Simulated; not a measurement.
# O2Pa2Br6, r2SCAN: a self-consistent calculation at fixed positions

Program: an electronic-structure code (development build), plane waves with its own PAW datasets. The cell is disordered. It was generated, and needn't be a real material.

## Input

Lengths are in Å, energies in eV and positions fractional. Keys for the starting density, mixing and convergence are left out.

```yaml
crystal:
  lattice:
    - [6.663027, 0.823202, -0.395966]
    - [0.061518, 6.098293, 0.783991]
    - [-0.195676, -0.684429, 7.107272]
  atoms:
    - { symbol: O, position: [0.246419, 0.289197, 0.816516] }
    - { symbol: O, position: [0.029089, 0.071216, 0.749405] }
    - { symbol: Pa, position: [0.657567, 0.879602, 0.573899] }
    - { symbol: Pa, position: [0.683634, 0.367645, 0.930813] }
    - { symbol: Br, position: [0.167289, 0.680746, 0.678679] }
    - { symbol: Br, position: [0.784519, 0.370761, 0.411679] }
    - { symbol: Br, position: [0.160638, 0.459211, 0.121404] }
    - { symbol: Br, position: [0.037856, 0.929166, 0.090656] }
    - { symbol: Br, position: [0.204502, 0.197889, 0.47124] }
    - { symbol: Br, position: [0.533613, 0.881963, 0.091726] }
kpoints:
  mp_grid: { grid: [3, 3, 3], shift: [0.5, 0.5, 0.0] }
magnetization:
  spin_polarized: false
scf:
  occupations: { method: gaussian, width: 0.0145 }
  lower_state_search: "off"
hamiltonian:
  pseudopotentials: { kind: paw }
  xc: r2scan
basis:
  ecutwfc: 500
```

## Result

- Free energy: -45201.7760 eV per cell, -4520.1776 eV per atom (its zero depends on the PAW datasets)
- Energy extrapolated to zero smearing: -45201.7749 eV per cell
- Valence electrons: 80
- k-points at the start of the run: 14
- Spin: not polarised

Electrons near each atom are the smooth valence density's integral over a sphere (radii in Å: O 0.95, Pa 1.40, Br 1.40). The spheres may overlap, only waves up to 11 Å⁻¹ are summed, and the values aren't ionic charges.

| Atom | Electrons |
|---|---|
| O 1 | 5.27 |
| O 2 | 5.30 |
| Pa 3 | 9.42 |
| Pa 4 | 9.39 |
| Br 5 | 5.90 |
| Br 6 | 6.04 |
| Br 7 | 5.93 |
| Br 8 | 5.95 |
| Br 9 | 5.90 |
| Br 10 | 6.01 |

Long-wave Fourier components of the smooth valence density, as its integral over the cell times exp(-iG·r), in electrons:

| h k l | d, Å | Re | Im |
|---|---|---|---|
| 0 0 1 | 7.102 | 3.35 | 10.5 |
| 1 0 0 | 6.639 | 5.23 | 0.49 |
| 0 1 0 | 6.096 | 3.69 | -7.88 |
| 1 0 -1 | 5.118 | -2.49 | -3.72 |
| 1 1 0 | 4.806 | -2.45 | -3.60 |
| 0 1 1 | 4.730 | -2.36 | -0.46 |
| 1 0 1 | 4.620 | 1.91 | -0.58 |
| 0 1 -1 | 4.528 | -7.25 | -5.37 |
| 1 -1 0 | 4.229 | 4.13 | 5.34 |
| 1 1 -1 | 4.054 | 10.4 | -0.85 |
| 1 1 1 | 3.910 | 6.10 | 4.64 |
| 1 -1 -1 | 3.797 | -0.18 | -11.4 |
| 0 0 2 | 3.551 | 5.18 | -5.40 |
| 1 -1 1 | 3.490 | -1.37 | 1.99 |

This state isn't known to be the ground state.
